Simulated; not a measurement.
# Dy2Cs2Se5Mg2, PBE: a self-consistent calculation at fixed positions

Program: an electronic-structure code (development build), plane waves with its own PAW datasets. The cell is a crystal's, with a point defect. It was generated, and needn't be a real material.

## Input

Lengths are in Å, energies in eV and positions fractional. Keys for the starting density, mixing and convergence are left out.

```yaml
crystal:
  lattice:
    - [4.105172, -0.042734, -0.028868]
    - [2.134193, -7.689747, 0.037349]
    - [0.076292, 0.071662, -10.851283]
  atoms:
    - { symbol: Dy, position: [0.004469, 0.012123, 0.992866] }
    - { symbol: Dy, position: [0.050416, 0.982971, 0.504223] }
    - { symbol: Cs, position: [0.649414, 0.543693, 0.750521] }
    - { symbol: Cs, position: [0.273492, 0.49524, 0.253292] }
    - { symbol: Se, position: [0.622627, 0.751604, 0.429198] }
    - { symbol: Se, position: [0.549718, 0.754571, 0.068901] }
    - { symbol: Se, position: [0.459499, 0.252212, 0.572104] }
    - { symbol: Se, position: [0.039367, 0.871442, 0.737412] }
    - { symbol: Se, position: [0.966654, 0.111547, 0.227758] }
    - { symbol: Mg, position: [0.432352, 0.090836, 0.737751] }
    - { symbol: Mg, position: [0.553521, 0.95209, 0.247416] }
kpoints:
  mp_grid: { grid: [5, 3, 2], shift: [0.5, 0.5, 0.0] }
magnetization:
  spin_polarized: false
scf:
  occupations: { method: fermi_dirac }
  lower_state_search: "off"
hamiltonian:
  pseudopotentials: { kind: paw }
  xc: pbe
basis:
  ecutwfc: 420
```

## Result

- Free energy: -63751.0600 eV per cell, -5795.5509 eV per atom (its zero depends on the PAW datasets)
- Energy extrapolated to zero smearing: -63750.2217 eV per cell
- Valence electrons: 158
- k-points at the start of the run: 16
- Spin: not polarised

Electrons near each atom are the smooth valence density's integral over a sphere (radii in Å: Dy 1.40, Cs 1.40, Se 1.40, Mg 1.40). The spheres may overlap, only waves up to 11 Å⁻¹ are summed, and the values aren't ionic charges.

| Atom | Electrons |
|---|---|
| Dy 1 | 17.92 |
| Dy 2 | 17.94 |
| Cs 3 | 6.72 |
| Cs 4 | 6.71 |
| Se 5 | 15.15 |
| Se 6 | 15.10 |
| Se 7 | 15.16 |
| Se 8 | 15.20 |
| Se 9 | 15.28 |
| Mg 10 | 9.21 |
| Mg 11 | 9.34 |

Long-wave Fourier components of the smooth valence density, as its integral over the cell times exp(-iG·r), in electrons:

| h k l | d, Å | Re | Im |
|---|---|---|---|
| 0 0 1 | 10.850 | -13.8 | -4.98 |
| 0 1 0 | 7.667 | 60.7 | 16.4 |
| 0 1 -1 | 6.302 | -3.55 | 9.22 |
| 0 1 1 | 6.221 | 5.42 | 7.58 |
| 0 0 2 | 5.425 | 3.34 | -17.8 |
| 0 1 -2 | 4.457 | 20.3 | 14.2 |
| 0 1 2 | 4.400 | -4.01 | 3.50 |
| 1 1 0 | 3.986 | 21.7 | -10.9 |
| 1 0 0 | 3.944 | 2.13 | 2.55 |
| 0 2 0 | 3.833 | 10.6 | -2.26 |
| 1 1 1 | 3.754 | -10.6 | -7.60 |
| 1 1 -1 | 3.729 | 27.0 | -19.5 |
| 1 0 1 | 3.727 | 20.4 | 6.36 |
| 1 0 -1 | 3.686 | -0.46 | 0.66 |

This state isn't known to be the ground state.
